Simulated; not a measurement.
# Cu2V2As2, PBE: a self-consistent calculation at fixed positions

Program: an electronic-structure code (development build), plane waves with its own PAW datasets. The cell is a known structure type with other elements put in, at an estimated volume. It was generated, and needn't be a real material.

## Input

Lengths are in Å, energies in eV and positions fractional. Keys for the starting density, mixing and convergence are left out.

```yaml
crystal:
  lattice:
    - [3.718154, 0.0, 0.0]
    - [0.0, 3.718154, 0.0]
    - [0.0, 0.0, 6.4763]
  atoms:
    - { symbol: Cu, position: [0.0, 0.5, 0.351] }
    - { symbol: Cu, position: [0.5, 0.0, 0.649] }
    - { symbol: V, position: [0.0, 0.0, 0.0] }
    - { symbol: V, position: [0.5, 0.5, 0.0] }
    - { symbol: As, position: [0.0, 0.5, 0.727] }
    - { symbol: As, position: [0.5, 0.0, 0.273] }
kpoints:
  mp_grid: { grid: [5, 5, 3], shift: [0.5, 0.5, 0.0] }
magnetization:
  spin_polarized: false
scf:
  occupations: { method: gaussian, width: 0.0243 }
  lower_state_search: "off"
hamiltonian:
  pseudopotentials: { kind: paw }
  xc: pbe
basis:
  ecutwfc: 420
```

## Result

- Free energy: -28788.5710 eV per cell, -4798.0952 eV per atom (its zero depends on the PAW datasets)
- Energy extrapolated to zero smearing: -28788.5689 eV per cell
- Valence electrons: 94
- k-points at the start of the run: 12
- Spin: not polarised

Electrons near each atom are the smooth valence density's integral over a sphere (radii in Å: Cu 1.40, V 1.40, As 1.40). The spheres may overlap, only waves up to 11 Å⁻¹ are summed, and the values aren't ionic charges.

| Atom | Electrons |
|---|---|
| Cu 1 | 18.54 |
| Cu 2 | 18.54 |
| V 3 | 12.37 |
| V 4 | 12.37 |
| As 5 | 14.37 |
| As 6 | 14.37 |

Long-wave Fourier components of the smooth valence density, as its integral over the cell times exp(-iG·r), in electrons:

| h k l | d, Å | Re | Im |
|---|---|---|---|
| 0 0 1 | 6.476 | -1.70 | 0.00 |
| 0 0 2 | 3.238 | -11.5 | 0.00 |
| 0 1 1 | 3.224 | 0.00 | 3.38 |
| 0 1 -1 | 3.224 | 0.00 | -3.38 |
| 1 0 1 | 3.224 | 0.00 | -3.38 |
| 1 0 -1 | 3.224 | 0.00 | 3.38 |
| 1 1 0 | 2.629 | -30.6 | 0.00 |
| 1 -1 0 | 2.629 | -30.6 | 0.00 |
| 0 1 2 | 2.442 | 0.00 | -20.0 |
| 0 1 -2 | 2.442 | 0.00 | 20.0 |
| 1 0 2 | 2.442 | 0.00 | 20.0 |
| 1 0 -2 | 2.442 | 0.00 | -20.0 |
| 1 1 1 | 2.436 | 31.9 | 0.00 |
| 1 1 -1 | 2.436 | 31.9 | 0.00 |

This state isn't known to be the ground state.
